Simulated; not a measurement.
# As4Mn, PBE: a self-consistent calculation at fixed positions

Program: an electronic-structure code (development build), plane waves with its own PAW datasets. The system is an isolated atom, molecule or cluster in a periodic box.

## Input

Lengths are in Å, energies in eV and positions fractional. Keys for the starting density, mixing and convergence are left out.

```yaml
crystal:
  lattice:
    - [13.29288, 0.0, 0.0]
    - [0.0, 13.303106, 0.0]
    - [0.0, 0.0, 13.37487]
  atoms:
    - { symbol: As, position: [0.526319511, 0.634211746, 0.583250118] }
    - { symbol: As, position: [0.36606965, 0.49449446, 0.363825591] }
    - { symbol: Mn, position: [0.478682558, 0.468983717, 0.508562523] }
    - { symbol: As, position: [0.391104445, 0.365788254, 0.636174409] }
    - { symbol: As, position: [0.63393035, 0.379615195, 0.449000549] }
kpoints:
  mp_grid: { grid: [1, 1, 1], shift: [0.0, 0.0, 0.0] }
magnetization:
  spin_polarized: false
scf:
  occupations: { method: fermi_dirac }
  lower_state_search: "off"
hamiltonian:
  pseudopotentials: { kind: paw }
  xc: pbe
basis:
  ecutwfc: 420
```

## Result

- Free energy: -23314.9398 eV per cell, -4662.9880 eV per atom (its zero depends on the PAW datasets)
- Energy extrapolated to zero smearing: -23314.8006 eV per cell
- Valence electrons: 75
- k-points at the start of the run: 1
- Spin: not polarised

Electrons near each atom are the smooth valence density's integral over a sphere (radii in Å: As 1.40, Mn 1.40). The spheres may overlap, only waves up to 11 Å⁻¹ are summed, and the values aren't ionic charges.

| Atom | Electrons |
|---|---|
| As 1 | 13.56 |
| As 2 | 13.57 |
| Mn 3 | 14.29 |
| As 4 | 13.57 |
| As 5 | 13.56 |

Long-wave Fourier components of the smooth valence density, as its integral over the cell times exp(-iG·r), in electrons:

| h k l | d, Å | Re | Im |
|---|---|---|---|
| 0 0 1 | 13.375 | -60.4 | 3.49 |
| 0 1 0 | 13.303 | -59.1 | -13.4 |
| 1 0 0 | 13.293 | -59.8 | -8.79 |
| 0 1 1 | 9.432 | 47.1 | 11.5 |
| 0 1 -1 | 9.432 | 48.3 | 8.79 |
| 1 0 1 | 9.428 | 49.9 | -3.25 |
| 1 0 -1 | 9.428 | 47.9 | 8.64 |
| 1 1 0 | 9.403 | 45.1 | 16.5 |
| 1 -1 0 | 9.403 | 49.0 | 1.82 |
| 1 1 1 | 7.692 | -36.3 | -15.5 |
| 1 1 -1 | 7.692 | -41.9 | -3.20 |
| 1 -1 1 | 7.692 | -37.8 | 10.7 |
| 1 -1 -1 | 7.692 | -38.9 | -7.99 |
| 0 0 2 | 6.687 | 27.6 | -5.11 |

This state isn't known to be the ground state.
